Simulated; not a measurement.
# Nb2Ru2, r2SCAN: a self-consistent calculation at fixed positions

Program: an electronic-structure code (development build), plane waves with its own PAW datasets. The cell is disordered. It was generated, and needn't be a real material.

## Input

Lengths are in Å, energies in eV and positions fractional. Keys for the starting density, mixing and convergence are left out.

```yaml
crystal:
  lattice:
    - [3.791855, -0.565906, -0.398224]
    - [-0.298228, 4.248121, -0.996055]
    - [-0.64076, 0.665425, 3.972917]
  atoms:
    - { symbol: Nb, position: [0.565149, 0.07635, 0.479347] }
    - { symbol: Nb, position: [0.218548, 0.242956, 0.909639] }
    - { symbol: Ru, position: [0.116467, 0.555727, 0.40525] }
    - { symbol: Ru, position: [0.667754, 0.76352, 0.98389] }
kpoints:
  mp_grid: { grid: [5, 4, 5], shift: [0.5, 0.5, 0.0] }
magnetization:
  spin_polarized: false
scf:
  occupations: { method: fermi_dirac }
  lower_state_search: "off"
hamiltonian:
  pseudopotentials: { kind: paw }
  xc: r2scan
basis:
  ecutwfc: 500
```

## Result

- Free energy: -20906.2378 eV per cell, -5226.5595 eV per atom (its zero depends on the PAW datasets)
- Energy extrapolated to zero smearing: -20906.1746 eV per cell
- Valence electrons: 58
- k-points at the start of the run: 50
- Spin: not polarised

Electrons near each atom are the smooth valence density's integral over a sphere (radii in Å: Nb 1.40, Ru 1.40). The spheres may overlap, only waves up to 11 Å⁻¹ are summed, and the values aren't ionic charges.

| Atom | Electrons |
|---|---|
| Nb 1 | 11.85 |
| Nb 2 | 11.85 |
| Ru 3 | 15.51 |
| Ru 4 | 15.51 |

Long-wave Fourier components of the smooth valence density, as its integral over the cell times exp(-iG·r), in electrons:

| h k l | d, Å | Re | Im |
|---|---|---|---|
| 0 1 0 | 4.271 | -1.95 | 3.05 |
| 0 0 1 | 3.893 | 0.67 | -1.85 |
| 1 0 0 | 3.619 | -3.15 | -2.55 |
| 1 0 -1 | 3.154 | -2.96 | 8.69 |
| 1 -1 0 | 3.100 | -1.11 | 10.0 |
| 0 1 -1 | 3.050 | -1.51 | -0.33 |
| 0 1 1 | 2.730 | 6.20 | 8.07 |
| 1 -1 -1 | 2.657 | 23.5 | -5.69 |
| 1 1 0 | 2.514 | -19.8 | 6.66 |
| 1 1 -1 | 2.432 | -10.2 | -12.8 |
| 1 0 1 | 2.330 | -3.53 | 2.16 |
| 1 -1 1 | 2.244 | 19.8 | 9.78 |
| 0 2 0 | 2.135 | -3.15 | -6.77 |
| 1 -2 0 | 2.035 | 5.84 | -2.89 |

This state isn't known to be the ground state.
